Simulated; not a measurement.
# PrRh2Si2, a composed functional: a self-consistent calculation at fixed positions

Program: an electronic-structure code (development build), plane waves with its own PAW datasets. The cell is a known structure type with other elements put in, at an estimated volume. It was generated, and needn't be a real material.

## Input

Lengths are in Å, energies in eV and positions fractional. Keys for the starting density, mixing and convergence are left out.

```yaml
crystal:
  lattice:
    - [0.0, 4.158964, 0.0]
    - [4.158964, 0.0, 0.0]
    - [2.079482, 2.079482, -4.94745]
  atoms:
    - { symbol: Pr, position: [0.0, 0.0, 0.0] }
    - { symbol: Rh, position: [0.75, 0.25, 0.5] }
    - { symbol: Rh, position: [0.25, 0.75, 0.5] }
    - { symbol: Si, position: [0.371, 0.371, 0.258] }
    - { symbol: Si, position: [0.629, 0.629, 0.742] }
kpoints:
  mp_grid: { grid: [5, 5, 4], shift: [0.5, 0.5, 0.0] }
magnetization:
  spin_polarized: false
scf:
  occupations: { method: gaussian, width: 0.0312 }
  lower_state_search: "off"
hamiltonian:
  pseudopotentials: { kind: paw }
  xc: { exchange: { rpbe: 0.63, slater: 0.37 }, correlation: vwn5 }
basis:
  ecutwfc: 420
```

## Result

- Free energy: -20981.6073 eV per cell, -4196.3215 eV per atom (its zero depends on the PAW datasets)
- Energy extrapolated to zero smearing: -20981.6040 eV per cell
- Valence electrons: 55
- k-points at the start of the run: 33
- Spin: not polarised

Electrons near each atom are the smooth valence density's integral over a sphere (radii in Å: Pr 1.40, Rh 1.40, Si 1.40). The spheres may overlap, only waves up to 11 Å⁻¹ are summed, and the values aren't ionic charges.

| Atom | Electrons |
|---|---|
| Pr 1 | 10.44 |
| Rh 2 | 16.57 |
| Rh 3 | 16.57 |
| Si 4 | 3.82 |
| Si 5 | 3.82 |

Long-wave Fourier components of the smooth valence density, as its integral over the cell times exp(-iG·r), in electrons:

| h k l | d, Å | Re | Im |
|---|---|---|---|
| 0 0 1 | 4.947 | -19.4 | 0.00 |
| 0 1 0 | 3.834 | 4.94 | 0.00 |
| 0 1 1 | 3.834 | 4.93 | 0.00 |
| 1 0 0 | 3.834 | 4.94 | 0.00 |
| 1 0 1 | 3.834 | 4.93 | 0.00 |
| 1 1 1 | 2.941 | -13.7 | 0.00 |
| 1 -1 0 | 2.941 | -13.7 | 0.00 |
| 0 1 2 | 2.584 | 5.39 | 0.00 |
| 0 1 -1 | 2.584 | 5.39 | 0.00 |
| 1 0 2 | 2.584 | 5.39 | 0.00 |
| 1 0 -1 | 2.584 | 5.39 | 0.00 |
| 1 1 0 | 2.528 | 22.3 | 0.00 |
| 1 1 2 | 2.528 | 22.3 | 0.00 |
| 1 -1 1 | 2.528 | 22.3 | 0.00 |

This state isn't known to be the ground state.
